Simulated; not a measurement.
# Ga2Sc3Se8SrS, r2SCAN: a self-consistent calculation at fixed positions

Program: an electronic-structure code (development build), plane waves with its own PAW datasets. The cell is a crystal's, with a point defect. It was generated, and needn't be a real material.

## Input

Lengths are in Å, energies in eV and positions fractional. Keys for the starting density, mixing and convergence are left out.

```yaml
crystal:
  lattice:
    - [4.367387, 7.314518, -0.015563]
    - [-3.990733, 7.097057, -0.115975]
    - [0.080425, -0.060827, 6.540907]
  atoms:
    - { symbol: Ga, position: [0.674879, 0.648275, 0.406153] }
    - { symbol: Ga, position: [0.345744, 0.333726, 0.590065] }
    - { symbol: Sc, position: [0.477684, 0.508575, 0.97163] }
    - { symbol: Sc, position: [0.995529, 0.515933, 0.991138] }
    - { symbol: Sc, position: [0.510822, 0.006158, 0.997478] }
    - { symbol: Se, position: [0.681181, 0.661846, 0.757543] }
    - { symbol: Se, position: [0.324875, 0.341033, 0.214072] }
    - { symbol: Se, position: [0.341574, 0.822539, 0.241462] }
    - { symbol: Se, position: [0.820419, 0.365315, 0.240026] }
    - { symbol: Se, position: [0.823909, 0.813997, 0.239908] }
    - { symbol: Se, position: [0.192142, 0.163774, 0.768831] }
    - { symbol: Se, position: [0.190477, 0.626063, 0.754846] }
    - { symbol: Se, position: [0.619963, 0.176556, 0.769384] }
    - { symbol: Sr, position: [0.003906, 0.998918, 0.494186] }
    - { symbol: S, position: [0.971411, 0.552005, 0.563254] }
kpoints:
  mp_grid: { grid: [3, 3, 3], shift: [0.5, 0.5, 0.5] }
magnetization:
  spin_polarized: false
scf:
  occupations: { method: fermi_dirac }
  lower_state_search: "off"
hamiltonian:
  pseudopotentials: { kind: paw }
  xc: r2scan
total_charge: 1
basis:
  ecutwfc: 500
```

## Result

- Free energy: -62313.2189 eV per cell, -4154.2146 eV per atom (its zero depends on the PAW datasets)
- Energy extrapolated to zero smearing: -62313.1240 eV per cell
- Valence electrons: 202
- k-points at the start of the run: 14
- Spin: not polarised

Electrons near each atom are the smooth valence density's integral over a sphere (radii in Å: Ga 1.40, Sc 1.40, Se 1.40, Sr 1.40, S 1.32). The spheres may overlap, only waves up to 11 Å⁻¹ are summed, and the values aren't ionic charges.

| Atom | Electrons |
|---|---|
| Ga 1 | 12.26 |
| Ga 2 | 12.13 |
| Sc 3 | 9.35 |
| Sc 4 | 9.35 |
| Sc 5 | 9.34 |
| Se 6 | 15.15 |
| Se 7 | 15.10 |
| Se 8 | 14.98 |
| Se 9 | 15.13 |
| Se 10 | 15.12 |
| Se 11 | 15.04 |
| Se 12 | 15.24 |
| Se 13 | 15.20 |
| Sr 14 | 7.97 |
| S 15 | 5.28 |

Long-wave Fourier components of the smooth valence density, as its integral over the cell times exp(-iG·r), in electrons:

| h k l | d, Å | Re | Im |
|---|---|---|---|
| 1 0 0 | 7.391 | -16.4 | -2.07 |
| 1 1 0 | 7.197 | -27.5 | 4.60 |
| 0 1 0 | 7.062 | -28.6 | 2.55 |
| 0 0 1 | 6.539 | 6.18 | 3.81 |
| 1 0 1 | 4.927 | 3.60 | -7.93 |
| 1 1 -1 | 4.887 | 11.4 | 7.89 |
| 0 1 -1 | 4.873 | -17.2 | -1.76 |
| 1 0 -1 | 4.868 | -26.6 | 1.19 |
| 1 1 1 | 4.794 | -22.4 | -0.56 |
| 0 1 1 | 4.726 | 13.3 | -5.17 |
| 2 1 0 | 4.258 | 17.6 | -12.4 |
| 1 -1 0 | 4.174 | 17.5 | -8.73 |
| 1 2 0 | 4.069 | 24.0 | -1.66 |
| 2 0 0 | 3.696 | -32.0 | 6.11 |

This state isn't known to be the ground state.
